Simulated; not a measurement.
# MgPt, a composed functional: a self-consistent calculation at fixed positions

Program: an electronic-structure code (development build), plane waves with its own PAW datasets. The cell is a known structure type with other elements put in, then strained and with its atoms displaced. It was generated, and needn't be a real material.

## Input

Lengths are in Å, energies in eV and positions fractional. Keys for the starting density, mixing and convergence are left out.

```yaml
crystal:
  lattice:
    - [-0.039916, 2.457421, 2.50108]
    - [2.40446, 0.00534, 2.455824]
    - [2.440662, 2.448366, -0.030862]
  atoms:
    - { symbol: Mg, position: [0.047517, 0.01565, 0.967111] }
    - { symbol: Pt, position: [0.47218, 0.509211, 0.518081] }
kpoints:
  mp_grid: { grid: [6, 6, 6], shift: [0.0, 0.0, 0.0] }
magnetization:
  spin_polarized: false
scf:
  occupations: { method: tetrahedron }
  lower_state_search: "off"
hamiltonian:
  pseudopotentials: { kind: paw }
  xc:
    exchange: { pbe: { weight: 1.0, kappa: 1.103, mu: 0.1409 } }
    correlation: pbe
basis:
  ecutwfc: 420
```

## Result

- Free energy: -14313.3830 eV per cell, -7156.6915 eV per atom (its zero depends on the PAW datasets)
- Valence electrons: 28
- k-points at the start of the run: 112
- Spin: not polarised

Electrons near each atom are the smooth valence density's integral over a sphere (radii in Å: Mg 1.40, Pt 1.40). The spheres may overlap, only waves up to 11 Å⁻¹ are summed, and the values aren't ionic charges.

| Atom | Electrons |
|---|---|
| Mg 1 | 9.96 |
| Pt 2 | 17.23 |

Long-wave Fourier components of the smooth valence density, as its integral over the cell times exp(-iG·r), in electrons:

| h k l | d, Å | Re | Im |
|---|---|---|---|
| 1 0 0 | 2.879 | -3.65 | -3.94 |
| 0 0 1 | 2.865 | -3.55 | 2.65 |
| 1 1 1 | 2.817 | -3.47 | -1.36 |
| 0 1 0 | 2.809 | -3.34 | -0.09 |
| 1 1 0 | 2.493 | 14.8 | -1.47 |
| 1 0 1 | 2.450 | 15.1 | -0.06 |
| 0 1 1 | 2.442 | 14.9 | -0.78 |
| 1 0 -1 | 1.772 | 9.46 | -1.12 |
| 2 1 1 | 1.752 | 9.48 | -1.58 |
| 0 1 -1 | 1.742 | 9.84 | -1.29 |
| 1 -1 0 | 1.731 | 9.75 | 0.08 |
| 1 1 2 | 1.728 | 9.94 | -0.44 |
| 1 2 1 | 1.718 | 9.66 | -1.72 |
| 2 1 0 | 1.514 | 0.27 | -3.93 |

This state isn't known to be the ground state.
